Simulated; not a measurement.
# TmB, PBE: a self-consistent calculation at fixed positions

Program: an electronic-structure code (development build), plane waves with its own PAW datasets. The cell is a crystal's, with a point defect. It was generated, and needn't be a real material.

## Input

Lengths are in Å, energies in eV and positions fractional. Keys for the starting density, mixing and convergence are left out.

```yaml
crystal:
  lattice:
    - [0.015054, 3.740023, -0.073193]
    - [3.666737, 0.015054, 0.049476]
    - [1.799795, 1.938342, -2.986724]
  atoms:
    - { symbol: Tm, position: [0.964933, 0.932924, 0.039547] }
    - { symbol: B, position: [0.469676, 0.373636, 0.10478] }
kpoints:
  mp_grid: { grid: [6, 6, 6], shift: [0.0, 0.0, 0.0] }
magnetization:
  spin_polarized: false
scf:
  occupations: { method: fermi_dirac }
  lower_state_search: "off"
hamiltonian:
  pseudopotentials: { kind: paw }
  xc: pbe
basis:
  ecutwfc: 420
```

## Result

- Free energy: -13066.0770 eV per cell, -6533.0385 eV per atom (its zero depends on the PAW datasets)
- Energy extrapolated to zero smearing: -13065.9111 eV per cell
- Valence electrons: 26
- k-points at the start of the run: 112
- Spin: not polarised

Electrons near each atom are the smooth valence density's integral over a sphere (radii in Å: Tm 1.40, B 1.15). The spheres may overlap, only waves up to 11 Å⁻¹ are summed, and the values aren't ionic charges.

| Atom | Electrons |
|---|---|
| Tm 1 | 20.88 |
| B 2 | 2.44 |

Long-wave Fourier components of the smooth valence density, as its integral over the cell times exp(-iG·r), in electrons:

| h k l | d, Å | Re | Im |
|---|---|---|---|
| 1 0 1 | 3.223 | 15.0 | 0.26 |
| 0 1 0 | 3.159 | 13.8 | 5.55 |
| 1 0 0 | 3.108 | 14.2 | 3.26 |
| 0 1 1 | 3.082 | 14.3 | 2.55 |
| 0 0 1 | 2.972 | 16.2 | -4.70 |
| 1 1 1 | 2.629 | 14.3 | 5.86 |
| 1 -1 0 | 2.605 | 14.9 | -3.48 |
| 1 -1 1 | 2.007 | 10.6 | -5.44 |
| 1 1 2 | 1.978 | 11.7 | 1.54 |
| 1 1 0 | 1.961 | 9.35 | 7.13 |
| 1 -1 -1 | 1.915 | 11.5 | 0.52 |
| 2 0 1 | 1.869 | 10.9 | 1.98 |
| 0 2 1 | 1.833 | 8.93 | 6.14 |
| 1 0 2 | 1.780 | 9.82 | -2.61 |

This state isn't known to be the ground state.
